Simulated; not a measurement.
# Co2F6, PBEsol +U: a self-consistent calculation at fixed positions

Program: an electronic-structure code (development build), plane waves with its own PAW datasets. The cell is a known structure type with other elements put in, at an estimated volume. It was generated, and needn't be a real material.

## Input

Lengths are in Å, energies in eV and positions fractional. Keys for the starting density, mixing and convergence are left out.

```yaml
crystal:
  lattice:
    - [3.70859598, 0.0, 0.0]
    - [0.0, 3.70859598, 0.0]
    - [0.0, 0.0, 7.41719196]
  atoms:
    - { symbol: Co, position: [0.0, 0.0, 0.0], spin: 4.0 }
    - { symbol: Co, position: [0.0, 0.0, 0.5], spin: 4.0 }
    - { symbol: F, position: [0.5, 0.0, 0.0] }
    - { symbol: F, position: [0.5, 0.0, 0.5] }
    - { symbol: F, position: [0.0, 0.5, 0.0] }
    - { symbol: F, position: [0.0, 0.5, 0.5] }
    - { symbol: F, position: [0.0, 0.0, 0.25] }
    - { symbol: F, position: [0.0, 0.0, 0.75] }
kpoints:
  mp_grid: { grid: [5, 5, 3], shift: [0.5, 0.5, 0.5] }
magnetization:
  spin_polarized: true
scf:
  occupations: { method: fermi_dirac, width: 0.0493 }
  lower_state_search: full
hamiltonian:
  pseudopotentials: { kind: paw }
  xc: pbesol
  hubbard:
    projectors: all-electron-ortho-atomic
    sites: [{ species: Co, l: d, u_eff: 5.09 }]
basis:
  ecutwfc: 420
```

## Result

- Free energy: -14981.0562 eV per cell, -1872.6320 eV per atom (its zero depends on the PAW datasets)
- Energy extrapolated to zero smearing: -14981.0562 eV per cell
- Valence electrons: 76
- k-points at the start of the run: 38 (the crystal's symmetry wasn't imposed)
- Spin: collinear
- Total spin moment of the cell: about 0.0 μB

Electrons near each atom are the smooth valence density's integral over a sphere (radii in Å: Co 1.39, F 0.96). The spheres may overlap, only waves up to 11 Å⁻¹ are summed, and the values aren't ionic charges. The spin moments are the program's own, from other spheres that don't overlap.

| Atom | Electrons | Spin moment, μB |
|---|---|---|
| Co 1 | 17.73 | -3.10 |
| Co 2 | 17.73 | 3.10 |
| F 3 | 6.77 | -0.18 |
| F 4 | 6.77 | 0.18 |
| F 5 | 6.77 | -0.18 |
| F 6 | 6.77 | 0.18 |
| F 7 | 6.77 | 0.00 |
| F 8 | 6.77 | 0.00 |

Long-wave Fourier components of the smooth valence density, as the integral over the cell of the density times exp(-iG·r), in electrons:

| h k l | d, Å | Re | Im |
|---|---|---|---|
| 0 0 2 | 3.709 | 38.4 | 0.00 |
| 0 1 0 | 3.709 | 38.5 | 0.00 |
| 1 0 0 | 3.709 | 38.5 | 0.00 |
| 0 1 2 | 2.622 | 12.6 | 0.00 |
| 0 1 -2 | 2.622 | 12.6 | 0.00 |
| 1 0 2 | 2.622 | 12.6 | 0.00 |
| 1 0 -2 | 2.622 | 12.6 | 0.00 |
| 1 1 0 | 2.622 | 12.6 | 0.00 |
| 1 -1 0 | 2.622 | 12.6 | 0.00 |
| 1 1 1 | 2.472 | -0.14 | 0.00 |
| 1 1 -1 | 2.472 | -0.14 | 0.00 |
| 1 -1 1 | 2.472 | 0.14 | 0.00 |
| 1 -1 -1 | 2.472 | 0.14 | 0.00 |
| 1 1 2 | 2.141 | -5.66 | 0.00 |

This state isn't known to be the ground state.
